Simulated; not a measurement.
# CdN2Be2, PBE: a self-consistent calculation at fixed positions

Program: an electronic-structure code (development build), plane waves with its own PAW datasets. The cell is a known structure type with other elements put in, then strained and with its atoms displaced. It was generated, and needn't be a real material.

## Input

Lengths are in Å, energies in eV and positions fractional. Keys for the starting density, mixing and convergence are left out.

```yaml
crystal:
  lattice:
    - [1.537648, 2.705562, -0.032078]
    - [-1.513525, 2.691635, 0.04089]
    - [-0.125627, 0.008759, 5.488094]
  atoms:
    - { symbol: Cd, position: [0.019943, 0.036978, 0.002601] }
    - { symbol: "N", position: [0.322127, 0.338931, 0.254043] }
    - { symbol: "N", position: [0.68966, 0.647343, 0.731213] }
    - { symbol: Be, position: [0.332679, 0.329535, 0.655322] }
    - { symbol: Be, position: [0.673819, 0.684838, 0.410492] }
kpoints:
  mp_grid: { grid: [7, 7, 4], shift: [0.0, 0.0, 0.5] }
magnetization:
  spin_polarized: false
scf:
  occupations: { method: fermi_dirac }
  lower_state_search: "off"
hamiltonian:
  pseudopotentials: { kind: paw }
  xc: pbe
basis:
  ecutwfc: 420
```

## Result

- Free energy: -9208.3085 eV per cell, -1841.6617 eV per atom (its zero depends on the PAW datasets)
- Energy extrapolated to zero smearing: -9208.3085 eV per cell
- Valence electrons: 34
- k-points at the start of the run: 98
- Spin: not polarised

Electrons near each atom are the smooth valence density's integral over a sphere (radii in Å: Cd 1.40, N 1.02, Be 1.31). The spheres may overlap, only waves up to 11 Å⁻¹ are summed, and the values aren't ionic charges.

| Atom | Electrons |
|---|---|
| Cd 1 | 19.16 |
| N 2 | 4.90 |
| N 3 | 5.06 |
| Be 4 | 2.83 |
| Be 5 | 2.68 |

Long-wave Fourier components of the smooth valence density, as its integral over the cell times exp(-iG·r), in electrons:

| h k l | d, Å | Re | Im |
|---|---|---|---|
| 0 0 1 | 5.484 | 14.9 | 0.01 |
| 0 0 2 | 2.742 | 6.26 | -1.00 |
| 1 1 0 | 2.699 | 7.89 | -4.39 |
| 1 0 0 | 2.665 | 9.39 | -1.41 |
| 0 1 0 | 2.644 | 8.14 | -2.94 |
| 1 0 -1 | 2.435 | 16.5 | -1.72 |
| 1 1 1 | 2.425 | 15.6 | -3.90 |
| 0 1 1 | 2.422 | 7.19 | -3.34 |
| 1 1 -1 | 2.418 | 6.73 | -3.53 |
| 1 0 1 | 2.361 | 6.69 | -1.73 |
| 0 1 -1 | 2.343 | 15.3 | -2.39 |
| 1 0 -2 | 1.950 | 10.1 | -1.00 |
| 0 1 2 | 1.945 | 11.2 | -1.90 |
| 1 1 2 | 1.927 | 9.79 | -3.21 |

This state isn't known to be the ground state.
